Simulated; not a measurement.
# HgS4CdSe, PBE: a self-consistent calculation at fixed positions

Program: an electronic-structure code (development build), plane waves with its own PAW datasets. The cell is a crystal's, with a point defect. It was generated, and needn't be a real material.

## Input

Lengths are in Å, energies in eV and positions fractional. Keys for the starting density, mixing and convergence are left out.

```yaml
crystal:
  lattice:
    - [-0.112726, -0.008785, 4.463807]
    - [5.834981, -6.040122, 2.094116]
    - [5.986503, 6.078918, -2.392982]
  atoms:
    - { symbol: Hg, position: [0.001407, 0.998879, 0.004553] }
    - { symbol: S, position: [0.425842, 0.014111, 0.284193] }
    - { symbol: S, position: [0.559436, 0.278912, 0.981112] }
    - { symbol: S, position: [0.161862, 0.986017, 0.718382] }
    - { symbol: S, position: [0.853425, 0.719722, 0.011801] }
    - { symbol: Cd, position: [0.744927, 0.497252, 0.50267] }
    - { symbol: Se, position: [0.476579, 0.257173, 0.6665] }
kpoints:
  mp_grid: { grid: [4, 2, 2], shift: [0.0, 0.0, 0.5] }
magnetization:
  spin_polarized: false
scf:
  occupations: { method: fermi_dirac }
  lower_state_search: "off"
hamiltonian:
  pseudopotentials: { kind: paw }
  xc: pbe
basis:
  ecutwfc: 420
```

## Result

- Free energy: -31137.0307 eV per cell, -4448.1472 eV per atom (its zero depends on the PAW datasets)
- Energy extrapolated to zero smearing: -31136.7762 eV per cell
- Valence electrons: 80
- k-points at the start of the run: 8
- Spin: not polarised

Electrons near each atom are the smooth valence density's integral over a sphere (radii in Å: Hg 1.40, S 1.32, Cd 1.40, Se 1.40). The spheres may overlap, only waves up to 11 Å⁻¹ are summed, and the values aren't ionic charges.

| Atom | Electrons |
|---|---|
| Hg 1 | 18.40 |
| S 2 | 4.85 |
| S 3 | 4.86 |
| S 4 | 4.81 |
| S 5 | 4.84 |
| Cd 6 | 18.46 |
| Se 7 | 14.46 |

Long-wave Fourier components of the smooth valence density, as its integral over the cell times exp(-iG·r), in electrons:

| h k l | d, Å | Re | Im |
|---|---|---|---|
| 0 0 1 | 8.482 | 0.99 | 13.0 |
| 0 1 0 | 8.428 | 8.09 | -15.2 |
| 0 1 -1 | 6.055 | 19.2 | 9.07 |
| 0 1 1 | 5.905 | 43.8 | 6.12 |
| 1 0 -1 | 4.243 | 18.5 | -3.07 |
| 0 0 2 | 4.241 | 25.6 | -12.1 |
| 0 2 0 | 4.214 | 19.1 | 1.93 |
| 1 1 -1 | 4.190 | 23.3 | 10.6 |
| 1 0 0 | 4.180 | -0.35 | 13.3 |
| 1 1 0 | 4.104 | 12.0 | -2.85 |
| 0 1 -2 | 3.827 | 0.90 | 5.65 |
| 0 2 -1 | 3.812 | -0.10 | 9.78 |
| 0 1 2 | 3.751 | -17.0 | 6.15 |
| 0 2 1 | 3.737 | -4.82 | -11.8 |

This state isn't known to be the ground state.
